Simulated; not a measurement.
# K2ScF6Na, r2SCAN: a self-consistent calculation at fixed positions

Program: an electronic-structure code (development build), plane waves with its own PAW datasets. The cell is strained, with displaced atoms. It was generated, and needn't be a real material.

## Input

Lengths are in Å, energies in eV and positions fractional. Keys for the starting density, mixing and convergence are left out.

```yaml
crystal:
  lattice:
    - [0.194647, 4.229499, 4.371723]
    - [4.426352, 0.102983, 4.463387]
    - [4.378133, 4.272944, 0.151202]
  atoms:
    - { symbol: K, position: [0.238885, 0.268381, 0.240538] }
    - { symbol: K, position: [0.715577, 0.772933, 0.754778] }
    - { symbol: Sc, position: [0.989673, 0.002361, 0.998629] }
    - { symbol: F, position: [0.774091, 0.230053, 0.201228] }
    - { symbol: F, position: [0.233939, 0.762601, 0.236905] }
    - { symbol: F, position: [0.245666, 0.749486, 0.749586] }
    - { symbol: F, position: [0.739435, 0.257954, 0.773014] }
    - { symbol: F, position: [0.246398, 0.235193, 0.749237] }
    - { symbol: F, position: [0.767796, 0.780511, 0.221088] }
    - { symbol: Na, position: [0.47622, 0.517967, 0.516894] }
kpoints:
  mp_grid: { grid: [4, 4, 4], shift: [0.0, 0.5, 0.0] }
magnetization:
  spin_polarized: false
scf:
  occupations: { method: fermi_dirac, width: 0.0267 }
  lower_state_search: "off"
hamiltonian:
  pseudopotentials: { kind: paw }
  xc: r2scan
basis:
  ecutwfc: 500
```

## Result

- Free energy: -11590.5091 eV per cell, -1159.0509 eV per atom (its zero depends on the PAW datasets)
- Energy extrapolated to zero smearing: -11590.5091 eV per cell
- Valence electrons: 80
- k-points at the start of the run: 32
- Spin: not polarised

Electrons near each atom are the smooth valence density's integral over a sphere (radii in Å: K 1.40, Sc 1.40, F 0.96, Na 1.40). The spheres may overlap, only waves up to 11 Å⁻¹ are summed, and the values aren't ionic charges.

| Atom | Electrons |
|---|---|
| K 1 | 7.79 |
| K 2 | 7.80 |
| Sc 3 | 10.38 |
| F 4 | 6.78 |
| F 5 | 6.75 |
| F 6 | 6.75 |
| F 7 | 6.76 |
| F 8 | 6.74 |
| F 9 | 6.76 |
| Na 10 | 8.61 |

Long-wave Fourier components of the smooth valence density, as its integral over the cell times exp(-iG·r), in electrons:

| h k l | d, Å | Re | Im |
|---|---|---|---|
| 1 1 1 | 5.114 | 5.61 | 1.28 |
| 0 1 0 | 4.951 | 3.69 | 0.69 |
| 0 0 1 | 4.884 | 5.83 | 1.34 |
| 1 0 0 | 4.816 | 1.88 | -0.94 |
| 1 1 0 | 4.337 | 15.5 | 1.96 |
| 0 1 1 | 4.298 | 15.5 | -3.58 |
| 1 0 1 | 4.198 | 15.3 | 0.01 |
| 1 2 1 | 3.142 | 13.0 | -4.81 |
| 1 1 2 | 3.055 | 13.1 | -2.13 |
| 2 1 1 | 3.035 | 12.0 | 3.82 |
| 0 1 -1 | 2.997 | 12.2 | -0.73 |
| 1 0 -1 | 2.971 | 12.1 | 8.41 |
| 1 -1 0 | 2.953 | 11.4 | 4.70 |
| 2 2 1 | 2.664 | -2.54 | 1.31 |

This state isn't known to be the ground state.
